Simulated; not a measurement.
# F4In2Ag2, PBE: a self-consistent calculation at fixed positions

Program: an electronic-structure code (development build), plane waves with its own PAW datasets. The cell is a known structure type with other elements put in, at an estimated volume. It was generated, and needn't be a real material.

## Input

Lengths are in Å, energies in eV and positions fractional. Keys for the starting density, mixing and convergence are left out.

```yaml
crystal:
  lattice:
    - [1.760182, 3.048721, 0.0]
    - [-1.760182, 3.048721, 0.0]
    - [0.0, 0.0, 13.327616]
  atoms:
    - { symbol: F, position: [0.3333, 0.3334, 0.0851] }
    - { symbol: F, position: [0.6666, 0.6667, 0.5851] }
    - { symbol: F, position: [0.3333, 0.3334, 0.4149] }
    - { symbol: F, position: [0.6667, 0.6667, 0.9149] }
    - { symbol: In, position: [0.0, 0.0, 0.0] }
    - { symbol: In, position: [0.0, 0.0, 0.5] }
    - { symbol: Ag, position: [0.3333, 0.3334, 0.25] }
    - { symbol: Ag, position: [0.6666, 0.6667, 0.75] }
kpoints:
  mp_grid: { grid: [6, 6, 2], shift: [0.0, 0.0, 0.0] }
magnetization:
  spin_polarized: false
scf:
  occupations: { method: fermi_dirac }
  lower_state_search: "off"
hamiltonian:
  pseudopotentials: { kind: paw }
  xc: pbe
basis:
  ecutwfc: 420
```

## Result

- Free energy: -29607.4765 eV per cell, -3700.9346 eV per atom (its zero depends on the PAW datasets)
- Energy extrapolated to zero smearing: -29607.4053 eV per cell
- Valence electrons: 92
- k-points at the start of the run: 40
- Spin: not polarised

Electrons near each atom are the smooth valence density's integral over a sphere (radii in Å: F 0.96, In 1.40, Ag 1.40). The spheres may overlap, only waves up to 11 Å⁻¹ are summed, and the values aren't ionic charges.

| Atom | Electrons |
|---|---|
| F 1 | 6.70 |
| F 2 | 6.70 |
| F 3 | 6.70 |
| F 4 | 6.70 |
| In 5 | 11.36 |
| In 6 | 11.36 |
| Ag 7 | 17.89 |
| Ag 8 | 17.89 |

Long-wave Fourier components of the smooth valence density, as its integral over the cell times exp(-iG·r), in electrons:

| h k l | d, Å | Re | Im |
|---|---|---|---|
| 0 0 2 | 6.664 | 0.75 | 0.00 |
| 0 0 4 | 3.332 | 31.3 | 0.00 |
| 0 1 0 | 3.049 | -8.47 | 0.01 |
| 1 0 0 | 3.049 | -8.47 | -0.01 |
| 1 1 0 | 3.049 | -8.46 | 0.00 |
| 0 1 1 | 2.972 | -31.3 | 0.01 |
| 0 1 -1 | 2.972 | 31.3 | -0.01 |
| 1 0 1 | 2.972 | -31.3 | -0.01 |
| 1 0 -1 | 2.972 | 31.3 | 0.01 |
| 1 1 1 | 2.972 | 31.3 | 0.00 |
| 1 1 -1 | 2.972 | -31.3 | 0.00 |
| 0 1 2 | 2.772 | 21.0 | 0.00 |
| 0 1 -2 | 2.772 | 21.0 | 0.00 |
| 1 0 2 | 2.772 | 21.0 | 0.01 |

This state isn't known to be the ground state.
